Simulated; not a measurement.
# Pt2W8, a composed functional: a self-consistent calculation at fixed positions

Program: an electronic-structure code (development build), plane waves with its own PAW datasets. The cell is disordered. It was generated, and needn't be a real material.

## Input

Lengths are in Å, energies in eV and positions fractional. Keys for the starting density, mixing and convergence are left out.

```yaml
crystal:
  lattice:
    - [5.907956, 0.180755, -0.03197]
    - [0.883686, 5.079298, -0.734009]
    - [0.242228, 0.460827, 5.914925]
  atoms:
    - { symbol: Pt, position: [0.999517, 0.920159, 0.538556] }
    - { symbol: Pt, position: [0.611513, 0.201119, 0.695081] }
    - { symbol: W, position: [0.915648, 0.974405, 0.959231] }
    - { symbol: W, position: [0.195614, 0.147119, 0.248218] }
    - { symbol: W, position: [0.638015, 0.936153, 0.317625] }
    - { symbol: W, position: [0.40616, 0.814702, 0.686095] }
    - { symbol: W, position: [0.23526, 0.446736, 0.899828] }
    - { symbol: W, position: [0.465747, 0.496788, 0.303443] }
    - { symbol: W, position: [0.867871, 0.482994, 0.508] }
    - { symbol: W, position: [0.77141, 0.515282, 0.959239] }
kpoints:
  mp_grid: { grid: [3, 4, 3], shift: [0.0, 0.5, 0.0] }
magnetization:
  spin_polarized: false
scf:
  occupations: { method: fermi_dirac }
  lower_state_search: "off"
hamiltonian:
  pseudopotentials: { kind: paw }
  xc:
    exchange: { pbe: { weight: 1.0, kappa: 1.231, mu: 0.1392 } }
    correlation: lda
basis:
  ecutwfc: 420
```

## Result

- Free energy: -107815.6125 eV per cell, -10781.5612 eV per atom (its zero depends on the PAW datasets)
- Energy extrapolated to zero smearing: -107815.4474 eV per cell
- Valence electrons: 148
- k-points at the start of the run: 18
- Spin: not polarised

Electrons near each atom are the smooth valence density's integral over a sphere (radii in Å: Pt 1.40, W 1.40). The spheres may overlap, only waves up to 11 Å⁻¹ are summed, and the values aren't ionic charges.

| Atom | Electrons |
|---|---|
| Pt 1 | 17.56 |
| Pt 2 | 17.64 |
| W 3 | 12.63 |
| W 4 | 12.64 |
| W 5 | 12.80 |
| W 6 | 12.53 |
| W 7 | 12.45 |
| W 8 | 12.59 |
| W 9 | 12.60 |
| W 10 | 12.65 |

Long-wave Fourier components of the smooth valence density, as its integral over the cell times exp(-iG·r), in electrons:

| h k l | d, Å | Re | Im |
|---|---|---|---|
| 0 0 1 | 5.920 | -13.1 | 9.16 |
| 1 0 0 | 5.784 | -0.47 | 13.4 |
| 0 1 0 | 5.091 | 6.23 | -3.57 |
| 1 1 0 | 4.276 | 9.82 | 5.78 |
| 1 0 1 | 4.246 | -3.13 | -3.44 |
| 1 0 -1 | 4.037 | 8.81 | -5.07 |
| 0 1 -1 | 3.994 | -11.7 | -5.62 |
| 0 1 1 | 3.739 | -12.7 | -6.20 |
| 1 1 -1 | 3.498 | 4.05 | -9.33 |
| 1 -1 0 | 3.487 | 10.6 | -3.30 |
| 1 1 1 | 3.436 | -15.1 | 12.8 |
| 1 -1 1 | 3.110 | 14.6 | -14.0 |
| 0 0 2 | 2.960 | 0.63 | 6.03 |
| 1 -1 -1 | 2.909 | 2.11 | 28.7 |

This state isn't known to be the ground state.
